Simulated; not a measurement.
# S4Bi4Ca4, a composed functional: a self-consistent calculation at fixed positions

Program: an electronic-structure code (development build), plane waves with its own PAW datasets. The cell is a known structure type with other elements put in, at an estimated volume, with no exact symmetry. It was generated, and needn't be a real material.

## Input

Lengths are in Å, energies in eV and positions fractional. Keys for the starting density, mixing and convergence are left out.

```yaml
crystal:
  lattice:
    - [7.55518933, 0.12823294, 0.01230626]
    - [0.06610341, 4.03406104, 0.12265231]
    - [0.01586387, 0.30673014, 9.83130943]
  atoms:
    - { symbol: S, position: [0.813733, 0.228087, 0.954137] }
    - { symbol: S, position: [0.677233, 0.743423, 0.454022] }
    - { symbol: S, position: [0.295351, 0.25704, 0.548151] }
    - { symbol: S, position: [0.182461, 0.759439, 0.043876] }
    - { symbol: Bi, position: [0.137064, 0.270043, 0.865396] }
    - { symbol: Bi, position: [0.351469, 0.741309, 0.370862] }
    - { symbol: Bi, position: [0.636596, 0.257936, 0.633742] }
    - { symbol: Bi, position: [0.850897, 0.769241, 0.120345] }
    - { symbol: Ca, position: [0.532072, 0.273424, 0.184601] }
    - { symbol: Ca, position: [0.980335, 0.751663, 0.679503] }
    - { symbol: Ca, position: [0.001226, 0.252968, 0.309225] }
    - { symbol: Ca, position: [0.480241, 0.754094, 0.804088] }
kpoints:
  mp_grid: { grid: [3, 5, 2], shift: [0.0, 0.5, 0.5] }
magnetization:
  spin_polarized: false
scf:
  occupations: { method: fermi_dirac, width: 0.0115 }
  lower_state_search: "off"
hamiltonian:
  pseudopotentials: { kind: paw }
  xc:
    exchange: { pbe: { weight: 1.0, kappa: 1.208, mu: 0.1714 } }
    correlation: pbesol
basis:
  ecutwfc: 420
```

## Result

- Free energy: -60165.5373 eV per cell, -5013.7948 eV per atom (its zero depends on the PAW datasets)
- Energy extrapolated to zero smearing: -60165.5347 eV per cell
- Valence electrons: 124
- k-points at the start of the run: 15
- Spin: not polarised

Electrons near each atom are the smooth valence density's integral over a sphere (radii in Å: S 1.32, Bi 1.40, Ca 1.40). The spheres may overlap, only waves up to 11 Å⁻¹ are summed, and the values aren't ionic charges.

| Atom | Electrons |
|---|---|
| S 1 | 5.42 |
| S 2 | 5.33 |
| S 3 | 5.31 |
| S 4 | 5.31 |
| Bi 5 | 13.01 |
| Bi 6 | 12.98 |
| Bi 7 | 13.03 |
| Bi 8 | 13.11 |
| Ca 9 | 8.49 |
| Ca 10 | 8.50 |
| Ca 11 | 8.48 |
| Ca 12 | 8.53 |

Long-wave Fourier components of the smooth valence density, as its integral over the cell times exp(-iG·r), in electrons:

| h k l | d, Å | Re | Im |
|---|---|---|---|
| 0 0 1 | 9.817 | -0.03 | 1.28 |
| 1 0 0 | 7.552 | 0.53 | 1.41 |
| 1 0 1 | 5.991 | 17.4 | 1.77 |
| 1 0 -1 | 5.981 | 14.7 | 1.91 |
| 0 0 2 | 4.909 | -9.65 | -1.63 |
| 1 0 2 | 4.119 | 28.3 | 0.86 |
| 1 0 -2 | 4.112 | -25.4 | -0.79 |
| 0 1 0 | 4.027 | -1.57 | 0.12 |
| 0 1 1 | 3.808 | 9.60 | -0.78 |
| 2 0 0 | 3.776 | 6.52 | -1.16 |
| 0 1 -1 | 3.647 | -6.38 | 0.04 |
| 1 1 0 | 3.603 | 2.75 | 1.32 |
| 2 0 1 | 3.526 | 17.8 | 1.62 |
| 2 0 -1 | 3.522 | -18.7 | -1.62 |

This state isn't known to be the ground state.
